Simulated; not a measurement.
# B2Ru3Er, PBE: a self-consistent calculation at fixed positions

Program: an electronic-structure code (development build), plane waves with its own PAW datasets. The cell is a slab in vacuum. It was generated, and needn't be a real material.

## Input

Lengths are in Å, energies in eV and positions fractional. Keys for the starting density, mixing and convergence are left out.

```yaml
crystal:
  lattice:
    - [5.492287, 0.0, 0.0]
    - [-2.634928, 5.761044, 0.0]
    - [0.0, 0.0, 19.00167716]
  atoms:
    - { symbol: B, position: [0.45007, 0.836503, 0.51793094] }
    - { symbol: B, position: [0.834435, 0.645565, 0.55267107] }
    - { symbol: Ru, position: [0.558957, 0.606559, 0.44732894] }
    - { symbol: Ru, position: [0.045053, 0.602012, 0.44768532] }
    - { symbol: Ru, position: [0.600942, 0.174435, 0.529558] }
    - { symbol: Er, position: [0.046517, 0.128668, 0.45335717] }
kpoints:
  mp_grid: { grid: [4, 3, 1], shift: [0.5, 0.0, 0.0] }
magnetization:
  spin_polarized: false
scf:
  occupations: { method: fermi_dirac, width: 0.0166 }
  lower_state_search: "off"
hamiltonian:
  pseudopotentials: { kind: paw }
  xc: pbe
efield:
  axis: 3
  dipole_correction: true
basis:
  ecutwfc: 420
```

## Result

- Free energy: -30022.6424 eV per cell, -5003.7737 eV per atom (its zero depends on the PAW datasets)
- Energy extrapolated to zero smearing: -30022.6153 eV per cell
- Valence electrons: 76
- k-points at the start of the run: 6
- Spin: not polarised

Electrons near each atom are the smooth valence density's integral over a sphere (radii in Å: B 1.15, Ru 1.40, Er 1.40). The spheres may overlap, only waves up to 11 Å⁻¹ are summed, and the values aren't ionic charges.

| Atom | Electrons |
|---|---|
| B 1 | 2.63 |
| B 2 | 2.12 |
| Ru 3 | 14.87 |
| Ru 4 | 14.82 |
| Ru 5 | 14.93 |
| Er 6 | 19.89 |

Long-wave Fourier components of the smooth valence density, as its integral over the cell times exp(-iG·r), in electrons:

| h k l | d, Å | Re | Im |
|---|---|---|---|
| 0 0 1 | 19.002 | -71.8 | -12.2 |
| 0 0 2 | 9.501 | 60.3 | 22.2 |
| 0 0 3 | 6.334 | -43.8 | -28.3 |
| 0 1 0 | 5.761 | -2.69 | -5.19 |
| 0 1 1 | 5.513 | 4.83 | 9.52 |
| 0 1 -1 | 5.513 | -0.81 | 1.39 |
| 1 0 0 | 4.995 | 6.22 | 4.81 |
| 0 1 2 | 4.926 | -5.33 | -13.4 |
| 0 1 -2 | 4.926 | 4.94 | 1.24 |
| 1 -1 0 | 4.920 | 3.43 | 1.93 |
| 1 0 1 | 4.831 | -8.64 | -11.5 |
| 1 0 -1 | 4.831 | -2.55 | 2.15 |
| 1 -1 1 | 4.763 | 0.92 | -8.38 |
| 1 -1 -1 | 4.763 | -6.76 | 4.79 |

This state isn't known to be the ground state.
